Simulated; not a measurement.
# BrKP2S7, PBE: a self-consistent calculation at fixed positions

Program: an electronic-structure code (development build), plane waves with its own PAW datasets. The cell is a known structure type with other elements put in, then strained and with its atoms displaced. It was generated, and needn't be a real material.

## Input

Lengths are in Å, energies in eV and positions fractional. Keys for the starting density, mixing and convergence are left out.

```yaml
crystal:
  lattice:
    - [4.124353, 4.821721, 0.028788]
    - [4.237866, -4.922559, 0.061974]
    - [0.793212, 0.011252, -6.204787]
  atoms:
    - { symbol: Br, position: [0.484423, 0.490131, 0.02108] }
    - { symbol: K, position: [0.120021, 0.909047, 0.49078] }
    - { symbol: P, position: [0.066047, 0.367212, 0.935106] }
    - { symbol: P, position: [0.623389, 0.964644, 0.073621] }
    - { symbol: S, position: [0.813794, 0.473617, 0.748164] }
    - { symbol: S, position: [0.535874, 0.175789, 0.212978] }
    - { symbol: S, position: [0.504707, 0.858761, 0.80707] }
    - { symbol: S, position: [0.148043, 0.491633, 0.186346] }
    - { symbol: S, position: [0.317755, 0.352197, 0.712524] }
    - { symbol: S, position: [0.626548, 0.690714, 0.281451] }
    - { symbol: S, position: [0.984529, 0.017799, 0.996698] }
kpoints:
  mp_grid: { grid: [3, 3, 3], shift: [0.0, 0.5, 0.0] }
magnetization:
  spin_polarized: false
scf:
  occupations: { method: fermi_dirac }
  lower_state_search: "off"
hamiltonian:
  pseudopotentials: { kind: paw }
  xc: pbe
basis:
  ecutwfc: 420
```

## Result

- Free energy: -12144.4181 eV per cell, -1104.0380 eV per atom (its zero depends on the PAW datasets)
- Energy extrapolated to zero smearing: -12144.3520 eV per cell
- Valence electrons: 68
- k-points at the start of the run: 14
- Spin: not polarised

Electrons near each atom are the smooth valence density's integral over a sphere (radii in Å: Br 1.40, K 1.40, P 1.39, S 1.32). The spheres may overlap, only waves up to 11 Å⁻¹ are summed, and the values aren't ionic charges.

| Atom | Electrons |
|---|---|
| Br 1 | 6.42 |
| K 2 | 7.81 |
| P 3 | 5.48 |
| P 4 | 5.80 |
| S 5 | 5.20 |
| S 6 | 5.80 |
| S 7 | 5.45 |
| S 8 | 5.65 |
| S 9 | 5.41 |
| S 10 | 5.40 |
| S 11 | 5.33 |

Long-wave Fourier components of the smooth valence density, as its integral over the cell times exp(-iG·r), in electrons:

| h k l | d, Å | Re | Im |
|---|---|---|---|
| 0 1 0 | 6.397 | -2.23 | 0.19 |
| 1 0 0 | 6.245 | -4.78 | -3.13 |
| 0 0 1 | 6.213 | 12.5 | -0.93 |
| 1 -1 0 | 4.871 | 5.84 | 2.91 |
| 0 1 1 | 4.660 | -2.24 | -8.01 |
| 1 0 1 | 4.621 | -3.51 | 7.56 |
| 0 1 -1 | 4.279 | -6.37 | -3.04 |
| 1 0 -1 | 4.216 | -6.35 | 1.45 |
| 1 1 0 | 4.152 | -1.08 | -0.36 |
| 1 -1 1 | 3.845 | 1.09 | 11.9 |
| 1 -1 -1 | 3.821 | -0.25 | 11.8 |
| 1 1 1 | 3.654 | 2.60 | 1.63 |
| 1 1 -1 | 3.281 | -8.90 | 3.26 |
| 0 2 0 | 3.199 | 9.83 | 9.58 |

This state isn't known to be the ground state.
